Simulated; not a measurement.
# As2Mo2Ba2, PBE with spin-orbit coupling: a self-consistent calculation at fixed positions

Program: an electronic-structure code (development build), plane waves with its own PAW datasets. The cell is a known structure type with other elements put in, then strained and with its atoms displaced. It was generated, and needn't be a real material.

## Input

Lengths are in Å, energies in eV and positions fractional. Keys for the starting density, mixing and convergence are left out.

```yaml
crystal:
  lattice:
    - [4.560767, 0.035615, -0.022196]
    - [-2.24954, 4.048522, 0.046579]
    - [-0.042805, 0.079008, 8.727172]
  atoms:
    - { symbol: As, position: [0.30413, 0.692725, 0.23139] }
    - { symbol: As, position: [0.74188, 0.366229, 0.758425] }
    - { symbol: Mo, position: [0.305363, 0.632952, 0.755631] }
    - { symbol: Mo, position: [0.719518, 0.313708, 0.256107] }
    - { symbol: Ba, position: [0.003277, 0.051697, 0.01026] }
    - { symbol: Ba, position: [0.902779, 0.973497, 0.501962] }
kpoints:
  mp_grid: { grid: [5, 5, 2], shift: [0.5, 0.0, 0.0] }
magnetization:
  noncollinear: true
  spin_orbit: true
scf:
  occupations: { method: fermi_dirac, width: 0.0207 }
hamiltonian:
  pseudopotentials: { kind: paw_fr }
  xc: pbe
basis:
  ecutwfc: 420
```

## Result

- Free energy: -31532.6695 eV per cell, -5255.4449 eV per atom (its zero depends on the PAW datasets)
- Energy extrapolated to zero smearing: -31532.6627 eV per cell
- Valence electrons: 78
- k-points at the start of the run: 26
- Spin: spinor wavefunctions, with every site's spin moment under 0.01 μB

Electrons near each atom are the smooth valence density's integral over a sphere (radii in Å: As 1.40, Mo 1.40, Ba 1.40). The spheres may overlap, only waves up to 11 Å⁻¹ are summed, and the values aren't ionic charges.

| Atom | Electrons |
|---|---|
| As 1 | 14.21 |
| As 2 | 14.30 |
| Mo 3 | 12.62 |
| Mo 4 | 12.62 |
| Ba 5 | 7.48 |
| Ba 6 | 7.45 |

Long-wave Fourier components of the smooth valence density, as its integral over the cell times exp(-iG·r), in electrons:

| h k l | d, Å | Re | Im |
|---|---|---|---|
| 0 0 1 | 8.726 | 2.37 | -0.39 |
| 0 0 2 | 4.363 | -33.1 | -0.95 |
| 0 1 0 | 4.066 | -12.4 | -0.39 |
| 1 0 0 | 4.004 | -0.10 | 3.95 |
| 1 -1 0 | 3.951 | -20.5 | 6.28 |
| 0 1 1 | 3.711 | 2.34 | -7.48 |
| 0 1 -1 | 3.660 | -4.61 | 5.52 |
| 1 0 1 | 3.639 | -3.74 | -2.50 |
| 1 0 -1 | 3.639 | 4.42 | -5.62 |
| 1 -1 -1 | 3.623 | -3.05 | -3.36 |
| 1 -1 1 | 3.576 | 1.01 | 3.92 |
| 0 1 2 | 3.001 | 27.9 | -1.79 |
| 1 -1 -2 | 2.954 | 28.2 | 0.82 |
| 1 0 2 | 2.950 | 10.4 | 0.69 |

A later search on this cell and these settings reached a state 30 meV per atom lower, so the state above isn't the ground state.
